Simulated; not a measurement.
# Sb4Ag2Er2, a composed functional: a self-consistent calculation at fixed positions

Program: an electronic-structure code (development build), plane waves with its own PAW datasets. The cell is a known structure type with other elements put in, at an estimated volume. It was generated, and needn't be a real material.

## Input

Lengths are in Å, energies in eV and positions fractional. Keys for the starting density, mixing and convergence are left out.

```yaml
crystal:
  lattice:
    - [4.23472, 0.0, 0.0]
    - [0.0, 4.23472, 0.0]
    - [0.0, 0.0, 10.404131]
  atoms:
    - { symbol: Sb, position: [0.75, 0.25, 0.0] }
    - { symbol: Sb, position: [0.25, 0.75, 0.0] }
    - { symbol: Ag, position: [0.75, 0.25, 0.5] }
    - { symbol: Ag, position: [0.25, 0.75, 0.5] }
    - { symbol: Sb, position: [0.25, 0.25, 0.67363] }
    - { symbol: Sb, position: [0.75, 0.75, 0.32637] }
    - { symbol: Er, position: [0.25, 0.25, 0.23788] }
    - { symbol: Er, position: [0.75, 0.75, 0.76212] }
kpoints:
  mp_grid: { grid: [4, 4, 2], shift: [0.5, 0.5, 0.0] }
magnetization:
  spin_polarized: false
scf:
  occupations: { method: fermi_dirac, width: 0.0601 }
  lower_state_search: standard
hamiltonian:
  pseudopotentials: { kind: paw }
  xc: { exchange: r2scan, correlation: pbesol }
basis:
  ecutwfc: 500
```

## Result

- Free energy: -65479.3772 eV per cell, -8184.9221 eV per atom (its zero depends on the PAW datasets)
- Energy extrapolated to zero smearing: -65479.1883 eV per cell
- Valence electrons: 142
- k-points at the start of the run: 16 (the crystal's symmetry wasn't imposed)
- Spin: not polarised

Electrons near each atom are the smooth valence density's integral over a sphere (radii in Å: Sb 1.40, Ag 1.40, Er 1.40). The spheres may overlap, only waves up to 11 Å⁻¹ are summed, and the values aren't ionic charges.

| Atom | Electrons |
|---|---|
| Sb 1 | 13.18 |
| Sb 2 | 13.18 |
| Ag 3 | 18.21 |
| Ag 4 | 18.21 |
| Sb 5 | 13.33 |
| Sb 6 | 13.33 |
| Er 7 | 19.96 |
| Er 8 | 19.96 |

Long-wave Fourier components of the smooth valence density, as its integral over the cell times exp(-iG·r), in electrons:

| h k l | d, Å | Re | Im |
|---|---|---|---|
| 0 0 1 | 10.404 | -18.1 | 0.00 |
| 0 0 2 | 5.202 | 6.23 | 0.00 |
| 0 1 1 | 3.922 | -14.3 | 0.00 |
| 0 1 -1 | 3.922 | 14.3 | 0.00 |
| 1 0 1 | 3.922 | -14.3 | 0.00 |
| 1 0 -1 | 3.922 | 14.3 | 0.00 |
| 0 0 3 | 3.468 | 4.52 | 0.00 |
| 0 1 2 | 3.284 | -20.4 | 0.00 |
| 0 1 -2 | 3.284 | 20.4 | 0.00 |
| 1 0 2 | 3.284 | -20.4 | 0.00 |
| 1 0 -2 | 3.284 | 20.4 | 0.00 |
| 1 1 0 | 2.994 | -3.55 | 0.00 |
| 1 -1 0 | 2.994 | 3.55 | 0.00 |
| 1 1 1 | 2.878 | -1.57 | 0.00 |

This state isn't known to be the ground state.
